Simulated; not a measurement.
# Pb2Cl8PdRb2, r2SCAN: a self-consistent calculation at fixed positions

Program: an electronic-structure code (development build), plane waves with its own PAW datasets. The cell is a known structure type with other elements put in, then strained and with its atoms displaced. It was generated, and needn't be a real material.

## Input

Lengths are in Å, energies in eV and positions fractional. Keys for the starting density, mixing and convergence are left out.

```yaml
crystal:
  lattice:
    - [5.454238, 3.418119, -0.034929]
    - [5.49122, -3.480208, -0.006471]
    - [3.243028, 0.020369, -9.043774]
  atoms:
    - { symbol: Pb, position: [0.176265, 0.101385, 0.608001] }
    - { symbol: Pb, position: [0.872858, 0.857306, 0.407366] }
    - { symbol: Cl, position: [0.9229, 0.915068, 0.689962] }
    - { symbol: Cl, position: [0.083077, 0.054514, 0.29548] }
    - { symbol: Cl, position: [0.89146, 0.387753, 0.861327] }
    - { symbol: Cl, position: [0.651923, 0.076971, 0.142245] }
    - { symbol: Cl, position: [0.101031, 0.628567, 0.142061] }
    - { symbol: Cl, position: [0.355213, 0.930419, 0.8516] }
    - { symbol: Pd, position: [0.96969, 0.996384, 0.031679] }
    - { symbol: Rb, position: [0.386029, 0.377823, 0.833393] }
    - { symbol: Rb, position: [0.623756, 0.636126, 0.150752] }
    - { symbol: Cl, position: [0.362953, 0.356333, 0.475935] }
    - { symbol: Cl, position: [0.638305, 0.636137, 0.514547] }
kpoints:
  mp_grid: { grid: [3, 3, 2], shift: [0.0, 0.0, 0.0] }
magnetization:
  spin_polarized: false
scf:
  occupations: { method: methfessel_paxton, width: 0.1592 }
  lower_state_search: "off"
hamiltonian:
  pseudopotentials: { kind: paw }
  xc: r2scan
basis:
  ecutwfc: 500
```

## Result

- Free energy: -46062.2976 eV per cell, -3543.2537 eV per atom (its zero depends on the PAW datasets)
- Energy extrapolated to zero smearing: -46062.3034 eV per cell
- Valence electrons: 120
- k-points at the start of the run: 10
- Spin: not polarised

Electrons near each atom are the smooth valence density's integral over a sphere (radii in Å: Pb 1.40, Cl 1.28, Pd 1.40, Rb 1.40). The spheres may overlap, only waves up to 11 Å⁻¹ are summed, and the values aren't ionic charges.

| Atom | Electrons |
|---|---|
| Pb 1 | 12.18 |
| Pb 2 | 12.29 |
| Cl 3 | 6.38 |
| Cl 4 | 6.51 |
| Cl 5 | 6.22 |
| Cl 6 | 6.75 |
| Cl 7 | 6.33 |
| Cl 8 | 6.28 |
| Pd 9 | 17.85 |
| Rb 10 | 7.48 |
| Rb 11 | 7.49 |
| Cl 12 | 6.34 |
| Cl 13 | 6.34 |

Long-wave Fourier components of the smooth valence density, as its integral over the cell times exp(-iG·r), in electrons:

| h k l | d, Å | Re | Im |
|---|---|---|---|
| 0 0 1 | 9.031 | 3.79 | -2.39 |
| 0 1 0 | 5.765 | 27.3 | 3.95 |
| 1 0 0 | 5.694 | 23.0 | 1.52 |
| 0 1 1 | 5.324 | 15.8 | -3.83 |
| 1 1 1 | 5.318 | 27.2 | -2.29 |
| 1 0 1 | 5.309 | 19.3 | -0.17 |
| 1 1 0 | 5.144 | 12.7 | 3.83 |
| 0 0 2 | 4.516 | 11.9 | -6.88 |
| 0 1 -1 | 4.498 | -9.67 | 0.78 |
| 1 0 -1 | 4.441 | -7.94 | 8.87 |
| 1 1 2 | 4.172 | 0.32 | -1.39 |
| 1 0 2 | 3.933 | 6.37 | 0.26 |
| 1 1 -1 | 3.930 | 2.65 | 4.97 |
| 0 1 2 | 3.923 | 8.04 | -6.55 |

This state isn't known to be the ground state.
